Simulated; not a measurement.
# CrF3K, HSE06: a self-consistent calculation at fixed positions

Program: an electronic-structure code (development build), plane waves with its own PAW datasets. The cell is a known structure type with other elements put in, then strained and with its atoms displaced. It was generated, and needn't be a real material.

## Input

Lengths are in Å, energies in eV and positions fractional. Keys for the starting density, mixing and convergence are left out.

```yaml
crystal:
  lattice:
    - [4.103177, -0.031476, 0.03959]
    - [-0.031476, 4.060849, 0.08948]
    - [0.03959, 0.08948, 4.188989]
  atoms:
    - { symbol: Cr, position: [0.484339, 0.454375, 0.52026], spin: 3.0 }
    - { symbol: F, position: [0.49155, 0.494542, 0.020521] }
    - { symbol: F, position: [0.01047, 0.501982, 0.508219] }
    - { symbol: F, position: [0.512806, 0.019101, 0.499437] }
    - { symbol: K, position: [0.011091, 0.005083, 0.028113] }
kpoints:
  mp_grid: { grid: [5, 5, 4], shift: [0, 0, 0] }
magnetization:
  spin_polarized: true
scf:
  occupations: { method: fermi_dirac }
hamiltonian:
  pseudopotentials: { kind: paw }
  xc: hse06
basis:
  ecutwfc: 420
```

## Result

- Free energy: -7344.6023 eV per cell, -1468.9205 eV per atom (its zero depends on the PAW datasets)
- Energy extrapolated to zero smearing: -7344.6023 eV per cell
- Valence electrons: 44
- k-points at the start of the run: 51
- Spin: collinear
- Total spin moment of the cell: about 4.0 μB

Electrons near each atom are the smooth valence density's integral over a sphere (radii in Å: Cr 1.40, F 0.96, K 1.40). The spheres may overlap, only waves up to 11 Å⁻¹ are summed, and the values aren't ionic charges. The spin moments are the program's own, from other spheres that don't overlap.

| Atom | Electrons | Spin moment, μB |
|---|---|---|
| Cr 1 | 13.77 | 2.89 |
| F 2 | 6.78 | 0.06 |
| F 3 | 6.79 | 0.05 |
| F 4 | 6.83 | 0.03 |
| K 5 | 7.83 | 0.00 |

Long-wave Fourier components of the smooth valence density, as its integral over the cell times exp(-iG·r), in electrons:

| h k l | d, Å | Re | Im |
|---|---|---|---|
| 0 0 1 | 4.185 | -10.9 | -0.25 |
| 1 0 0 | 4.102 | -10.8 | -1.76 |
| 0 1 0 | 4.058 | -10.5 | -4.19 |
| 0 1 1 | 2.979 | 8.68 | 1.28 |
| 1 0 1 | 2.959 | 8.61 | -0.84 |
| 1 -1 0 | 2.908 | 8.57 | -1.77 |
| 1 0 -1 | 2.901 | 8.39 | 1.21 |
| 1 1 0 | 2.862 | 8.00 | 4.96 |
| 0 1 -1 | 2.852 | 7.81 | 4.39 |
| 1 1 1 | 2.413 | 10.3 | -4.96 |
| 1 -1 -1 | 2.408 | 10.2 | 1.94 |
| 1 -1 1 | 2.369 | 10.4 | 0.87 |
| 1 1 -1 | 2.315 | 10.7 | -3.65 |
| 0 0 2 | 2.093 | 22.3 | -4.36 |

This state isn't known to be the ground state. A hybrid can settle in a wrong state on a partly filled d or f shell, so these values are doubtful.
